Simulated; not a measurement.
# Y4S4, r2SCAN: a self-consistent calculation at fixed positions

Program: an electronic-structure code (development build), plane waves with its own PAW datasets. The cell is strained, with displaced atoms. It was generated, and needn't be a real material.

## Input

Lengths are in Å, energies in eV and positions fractional. Keys for the starting density, mixing and convergence are left out.

```yaml
crystal:
  lattice:
    - [-2.760417, 5.524287, 2.766255]
    - [2.74334, -2.758549, 5.508243]
    - [2.765891, 2.768125, -0.006488]
  atoms:
    - { symbol: "Y", position: [0.25142, 0.381486, 0.87415] }
    - { symbol: "Y", position: [0.265944, 0.885894, 0.358119] }
    - { symbol: "Y", position: [0.760168, 0.132943, 0.606598] }
    - { symbol: "Y", position: [0.746807, 0.621474, 0.149447] }
    - { symbol: S, position: [0.998805, 0.005767, 0.984485] }
    - { symbol: S, position: [0.996074, 0.501152, 0.512745] }
    - { symbol: S, position: [0.49919, 0.757621, 0.770361] }
    - { symbol: S, position: [0.501637, 0.256933, 0.2439] }
kpoints:
  mp_grid: { grid: [3, 3, 5], shift: [0.5, 0.5, 0.0] }
magnetization:
  spin_polarized: false
scf:
  occupations: { method: fermi_dirac }
  lower_state_search: "off"
hamiltonian:
  pseudopotentials: { kind: paw }
  xc: r2scan
basis:
  ecutwfc: 500
```

## Result

- Free energy: -19080.3194 eV per cell, -2385.0399 eV per atom (its zero depends on the PAW datasets)
- Energy extrapolated to zero smearing: -19080.2621 eV per cell
- Valence electrons: 68
- k-points at the start of the run: 23
- Spin: not polarised

Electrons near each atom are the smooth valence density's integral over a sphere (radii in Å: Y 1.40, S 1.32). The spheres may overlap, only waves up to 11 Å⁻¹ are summed, and the values aren't ionic charges.

| Atom | Electrons |
|---|---|
| Y 1 | 8.94 |
| Y 2 | 8.94 |
| Y 3 | 8.95 |
| Y 4 | 8.94 |
| S 5 | 5.54 |
| S 6 | 5.55 |
| S 7 | 5.56 |
| S 8 | 5.57 |

Long-wave Fourier components of the smooth valence density, as its integral over the cell times exp(-iG·r), in electrons:

| h k l | d, Å | Re | Im |
|---|---|---|---|
| 0 1 0 | 6.643 | -0.29 | -0.81 |
| 1 0 0 | 6.382 | -0.60 | 0.22 |
| 1 -1 0 | 5.058 | -0.39 | 0.49 |
| 1 1 0 | 4.251 | 0.15 | -1.59 |
| 0 0 1 | 3.743 | -0.18 | -1.05 |
| 1 0 1 | 3.740 | 0.22 | -0.34 |
| 1 -1 1 | 3.336 | -0.99 | 0.39 |
| 0 1 1 | 3.329 | 0.45 | 0.44 |
| 0 2 0 | 3.321 | 1.00 | 0.26 |
| 0 1 -1 | 3.197 | -10.4 | 1.01 |
| 2 0 0 | 3.191 | -10.5 | 1.90 |
| 1 1 1 | 3.187 | -10.6 | 0.69 |
| 1 -2 0 | 3.179 | -10.6 | 0.21 |
| 2 -1 0 | 3.092 | 0.38 | 0.94 |

This state isn't known to be the ground state.
